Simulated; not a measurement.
# S4GaCrPbZr4Br4, a composed functional: a self-consistent calculation at fixed positions

Program: an electronic-structure code (development build), plane waves with its own PAW datasets. The cell is a stack of two films. It was generated, and needn't be a real material.

## Input

Lengths are in Å, energies in eV and positions fractional. Keys for the starting density, mixing and convergence are left out.

```yaml
crystal:
  lattice:
    - [3.715392, -0.002164, -0.017614]
    - [-1.85957, 3.165596, 0.017514]
    - [-0.14878, 0.084925, 31.042286]
  atoms:
    - { symbol: S, position: [0.891498, 0.387918, 0.065845] }
    - { symbol: S, position: [0.23588, 0.056143, 0.402235] }
    - { symbol: Ga, position: [0.215973, 0.051491, 0.040164] }
    - { symbol: Cr, position: [0.224012, 0.043499, 0.272179] }
    - { symbol: Pb, position: [0.886382, 0.378256, 0.151691] }
    - { symbol: S, position: [0.572781, 0.716059, 0.324082] }
    - { symbol: S, position: [0.261465, 0.060647, 0.183208] }
    - { symbol: Zr, position: [0.804491, 0.831001, 0.481118] }
    - { symbol: Zr, position: [0.465818, 0.15661, 0.755949] }
    - { symbol: Zr, position: [0.154453, 0.484223, 0.684334] }
    - { symbol: Zr, position: [0.82011, 0.834071, 0.956617] }
    - { symbol: Br, position: [0.797977, 0.821395, 0.631382] }
    - { symbol: Br, position: [0.467421, 0.141714, 0.902002] }
    - { symbol: Br, position: [0.14436, 0.472491, 0.535418] }
    - { symbol: Br, position: [0.793865, 0.80078, 0.808466] }
kpoints:
  mp_grid: { grid: [6, 6, 1], shift: [0.5, 0.5, 0.0] }
magnetization:
  spin_polarized: false
scf:
  occupations: { method: cold, width: 0.0333 }
  lower_state_search: "off"
hamiltonian:
  pseudopotentials: { kind: paw }
  xc:
    exchange: { pbe: { weight: 1.0, kappa: 1.07, mu: 0.1194 } }
    correlation: pbe
basis:
  ecutwfc: 420
```

## Result

- Free energy: -49735.0590 eV per cell, -3315.6706 eV per atom (its zero depends on the PAW datasets)
- Energy extrapolated to zero smearing: -49735.0589 eV per cell
- Valence electrons: 141
- k-points at the start of the run: 18
- Spin: not polarised

Electrons near each atom are the smooth valence density's integral over a sphere (radii in Å: S 1.32, Ga 1.40, Cr 1.40, Pb 1.40, Zr 1.40, Br 1.40). The spheres may overlap, only waves up to 11 Å⁻¹ are summed, and the values aren't ionic charges.

| Atom | Electrons |
|---|---|
| S 1 | 5.50 |
| S 2 | 4.88 |
| Ga 3 | 12.34 |
| Cr 4 | 12.66 |
| Pb 5 | 12.51 |
| S 6 | 4.96 |
| S 7 | 5.72 |
| Zr 8 | 9.84 |
| Zr 9 | 10.00 |
| Zr 10 | 9.99 |
| Zr 11 | 9.88 |
| Br 12 | 6.21 |
| Br 13 | 6.17 |
| Br 14 | 6.18 |
| Br 15 | 6.21 |

Long-wave Fourier components of the smooth valence density, as its integral over the cell times exp(-iG·r), in electrons:

| h k l | d, Å | Re | Im |
|---|---|---|---|
| 0 0 1 | 31.041 | 11.0 | -3.24 |
| 0 0 2 | 15.520 | -3.47 | -11.3 |
| 0 0 3 | 10.347 | 4.56 | -7.22 |
| 0 0 4 | 7.760 | 18.7 | 6.18 |
| 0 0 5 | 6.208 | -13.2 | 0.79 |
| 0 0 6 | 5.173 | 7.95 | 10.0 |
| 0 0 7 | 4.434 | -3.27 | -9.49 |
| 0 0 8 | 3.880 | -7.20 | -30.7 |
| 0 0 9 | 3.449 | -26.2 | -9.10 |
| 1 -1 0 | 3.206 | 12.3 | -17.6 |
| 1 0 0 | 3.202 | 12.3 | -8.24 |
| 1 -1 -1 | 3.192 | 6.68 | -13.8 |
| 1 0 -1 | 3.187 | 11.0 | 8.01 |
| 1 -1 1 | 3.185 | -15.3 | -15.0 |

This state isn't known to be the ground state.
